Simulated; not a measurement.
# LuBi2O4Br, r2SCANh: a self-consistent calculation at fixed positions

Program: an electronic-structure code (development build), plane waves with its own PAW datasets. The cell matches entry 1526531 of the Crystallography Open Database, at 1.023 times its volume per atom.

## Input

Lengths are in Å, energies in eV and positions fractional. Keys for the starting density, mixing and convergence are left out.

```yaml
crystal:
  lattice:
    - [3.869622, 0.0, 0.0]
    - [0.0, 3.869622, 0.0]
    - [0.0, 0.0, 9.188437]
  atoms:
    - { symbol: Lu, position: [0.0, 0.0, 0.0] }
    - { symbol: Bi, position: [0.5, 0.5, 0.7293] }
    - { symbol: Bi, position: [0.5, 0.5, 0.2707] }
    - { symbol: O, position: [0.5, 0.0, 0.854] }
    - { symbol: O, position: [0.0, 0.5, 0.854] }
    - { symbol: O, position: [0.5, 0.0, 0.146] }
    - { symbol: O, position: [0.0, 0.5, 0.146] }
    - { symbol: Br, position: [0.0, 0.0, 0.5] }
kpoints:
  mp_grid: { grid: [3, 3, 1], shift: [0, 0, 0] }
magnetization:
  spin_polarized: false
scf:
  occupations: { method: fermi_dirac }
hamiltonian:
  pseudopotentials: { kind: paw }
  xc: r2scanh
basis:
  ecutwfc: 500
```

## Result

The hybrid ran on the mesh above. Its free energy and density were then corrected to a 5×5×2 mesh, by adding the change that an r2SCAN run showed between the two meshes.

- Free energy: -44634.8303 eV per cell, -5579.3538 eV per atom (its zero depends on the PAW datasets)
- Valence electrons: 86
- k-points at the start of the run: 3
- Spin: not polarised

Electrons near each atom are the smooth valence density's integral over a sphere (radii in Å: Lu 1.40, Bi 1.40, O 0.95, Br 1.40). The spheres may overlap, only waves up to 11 Å⁻¹ are summed, and the values aren't ionic charges.

| Atom | Electrons |
|---|---|
| Lu 1 | 22.87 |
| Bi 2 | 12.67 |
| Bi 3 | 12.67 |
| O 4 | 5.73 |
| O 5 | 5.73 |
| O 6 | 5.73 |
| O 7 | 5.73 |
| Br 8 | 6.11 |

Long-wave Fourier components of the smooth valence density, as its integral over the cell times exp(-iG·r), in electrons:

| h k l | d, Å | Re | Im |
|---|---|---|---|
| 0 0 1 | 9.188 | 28.0 | 0.00 |
| 0 0 2 | 4.594 | -1.07 | 0.00 |
| 0 1 0 | 3.870 | 4.22 | 0.00 |
| 1 0 0 | 3.870 | 4.22 | 0.00 |
| 0 1 1 | 3.566 | 17.5 | 0.00 |
| 0 1 -1 | 3.566 | 17.5 | 0.00 |
| 1 0 1 | 3.566 | 17.5 | 0.00 |
| 1 0 -1 | 3.566 | 17.5 | 0.00 |
| 0 0 3 | 3.063 | 3.48 | 0.00 |
| 0 1 2 | 2.960 | 34.8 | 0.00 |
| 0 1 -2 | 2.960 | 34.8 | 0.00 |
| 1 0 2 | 2.960 | 34.8 | 0.00 |
| 1 0 -2 | 2.960 | 34.8 | 0.00 |
| 1 1 0 | 2.736 | 15.7 | 0.00 |

This state isn't known to be the ground state.
